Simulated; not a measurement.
# Ca2H2Br2, HSE06: a self-consistent calculation at fixed positions

Program: an electronic-structure code (development build), plane waves with its own PAW datasets. The cell matches entry 9009166 of the Crystallography Open Database, at 1.024 times its volume per atom.

## Input

Lengths are in Å, energies in eV and positions fractional. Keys for the starting density, mixing and convergence are left out.

```yaml
crystal:
  lattice:
    - [3.88902, 0.0, 0.0]
    - [0.0, 3.88902, 0.0]
    - [0.0, 0.0, 7.974608]
  atoms:
    - { symbol: Ca, position: [0.0, 0.5, 0.14] }
    - { symbol: Ca, position: [0.5, 0.0, 0.86] }
    - { symbol: H, position: [0.0, 0.0, 0.0] }
    - { symbol: H, position: [0.5, 0.5, 0.0] }
    - { symbol: Br, position: [0.0, 0.5, 0.67] }
    - { symbol: Br, position: [0.5, 0.0, 0.33] }
kpoints:
  mp_grid: { grid: [3, 3, 2], shift: [0, 0, 0] }
magnetization:
  spin_polarized: false
scf:
  occupations: { method: fermi_dirac, width: 0.133 }
hamiltonian:
  pseudopotentials: { kind: paw }
  xc: hse06
basis:
  ecutwfc: 420
```

## Result

The hybrid ran on the mesh above. Its free energy and density were then corrected to a 5×5×3 mesh, by adding the change that a PBE run showed between the two meshes.

- Free energy: -9245.4590 eV per cell, -1540.9098 eV per atom (its zero depends on the PAW datasets)
- Valence electrons: 36
- k-points at the start of the run: 6
- Spin: not polarised

Electrons near each atom are the smooth valence density's integral over a sphere (radii in Å: Ca 1.40, H 0.66, Br 1.40). The spheres may overlap, only waves up to 11 Å⁻¹ are summed, and the values aren't ionic charges.

| Atom | Electrons |
|---|---|
| Ca 1 | 8.39 |
| Ca 2 | 8.39 |
| H 3 | 0.70 |
| H 4 | 0.70 |
| Br 5 | 6.11 |
| Br 6 | 6.11 |

Long-wave Fourier components of the smooth valence density, as its integral over the cell times exp(-iG·r), in electrons:

| h k l | d, Å | Re | Im |
|---|---|---|---|
| 0 0 1 | 7.975 | 7.30 | 0.00 |
| 0 0 2 | 3.987 | -5.27 | 0.00 |
| 0 1 1 | 3.495 | 0.00 | 3.08 |
| 0 1 -1 | 3.495 | 0.00 | -3.08 |
| 1 0 1 | 3.495 | 0.00 | -3.08 |
| 1 0 -1 | 3.495 | 0.00 | 3.08 |
| 0 1 2 | 2.784 | 0.00 | 14.5 |
| 0 1 -2 | 2.784 | 0.00 | -14.5 |
| 1 0 2 | 2.784 | 0.00 | -14.5 |
| 1 0 -2 | 2.784 | 0.00 | 14.5 |
| 1 1 0 | 2.750 | -13.5 | 0.00 |
| 1 -1 0 | 2.750 | -13.5 | 0.00 |
| 0 0 3 | 2.658 | -3.07 | 0.00 |
| 1 1 1 | 2.600 | -2.87 | 0.00 |

This state isn't known to be the ground state.
